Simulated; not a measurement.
# SbH6, a composed functional: a self-consistent calculation at fixed positions

Program: an electronic-structure code (development build), plane waves with its own PAW datasets. The system is an isolated atom, molecule or cluster in a periodic box.

## Input

Lengths are in Å, energies in eV and positions fractional. Keys for the starting density, mixing and convergence are left out.

```yaml
crystal:
  lattice:
    - [11.891294, 0.0, 0.0]
    - [0.0, 12.262711, 0.0]
    - [0.0, 0.0, 12.994967]
  atoms:
    - { symbol: Sb, position: [0.501960147, 0.496485246, 0.497852743], spin: 0.47 }
    - { symbol: H, position: [0.387274825, 0.406620687, 0.512683572] }
    - { symbol: H, position: [0.489856817, 0.541300691, 0.628738441] }
    - { symbol: H, position: [0.612725175, 0.586281718, 0.48254731] }
    - { symbol: H, position: [0.519086963, 0.458221178, 0.371261559] }
    - { symbol: H, position: [0.412559106, 0.603037753, 0.464094098] }
    - { symbol: H, position: [0.585458578, 0.396962247, 0.541486981] }
kpoints:
  mp_grid: { grid: [1, 1, 1], shift: [0.0, 0.0, 0.0] }
magnetization:
  spin_polarized: true
scf:
  occupations: { method: methfessel_paxton, width: 0.0109 }
  lower_state_search: "off"
hamiltonian:
  pseudopotentials: { kind: paw }
  xc: { exchange: r2scan, correlation: pbe }
basis:
  ecutwfc: 500
```

## Result

- Free energy: -6589.5017 eV per cell, -941.3574 eV per atom (its zero depends on the PAW datasets)
- Valence electrons: 21
- Spin: collinear
- Total spin moment of the cell: about 1.0 μB

Electrons near each atom are the smooth valence density's integral over a sphere (radii in Å: Sb 1.40, H 0.66). The spheres may overlap, only waves up to 11 Å⁻¹ are summed, and the values aren't ionic charges. The spin moments are the program's own, from other spheres that don't overlap.

| Atom | Electrons | Spin moment, μB |
|---|---|---|
| Sb 1 | 13.56 | 0.01 |
| H 2 | 0.67 | 0.05 |
| H 3 | 0.59 | 0.32 |
| H 4 | 0.69 | 0.06 |
| H 5 | 0.63 | 0.24 |
| H 6 | 0.68 | 0.05 |
| H 7 | 0.72 | 0.04 |

Long-wave Fourier components of the smooth valence density, as its integral over the cell times exp(-iG·r), in electrons:

| h k l | d, Å | Re | Im |
|---|---|---|---|
| 0 0 1 | 12.995 | -19.7 | -0.20 |
| 0 1 0 | 12.263 | -19.4 | -0.35 |
| 1 0 0 | 11.891 | -19.4 | 0.20 |
| 0 1 1 | 8.919 | 18.3 | 0.53 |
| 0 1 -1 | 8.919 | 18.2 | 0.14 |
| 1 0 1 | 8.773 | 18.2 | 0.01 |
| 1 0 -1 | 8.773 | 18.2 | -0.36 |
| 1 1 0 | 8.537 | 18.0 | 0.12 |
| 1 -1 0 | 8.537 | 18.1 | -0.55 |
| 1 1 1 | 7.135 | -16.9 | -0.30 |
| 1 1 -1 | 7.135 | -16.9 | 0.04 |
| 1 -1 1 | 7.135 | -17.1 | 0.32 |
| 1 -1 -1 | 7.135 | -17.0 | 0.69 |
| 0 0 2 | 6.497 | 16.5 | 0.36 |

This state isn't known to be the ground state. It didn't hold when the run was restarted.
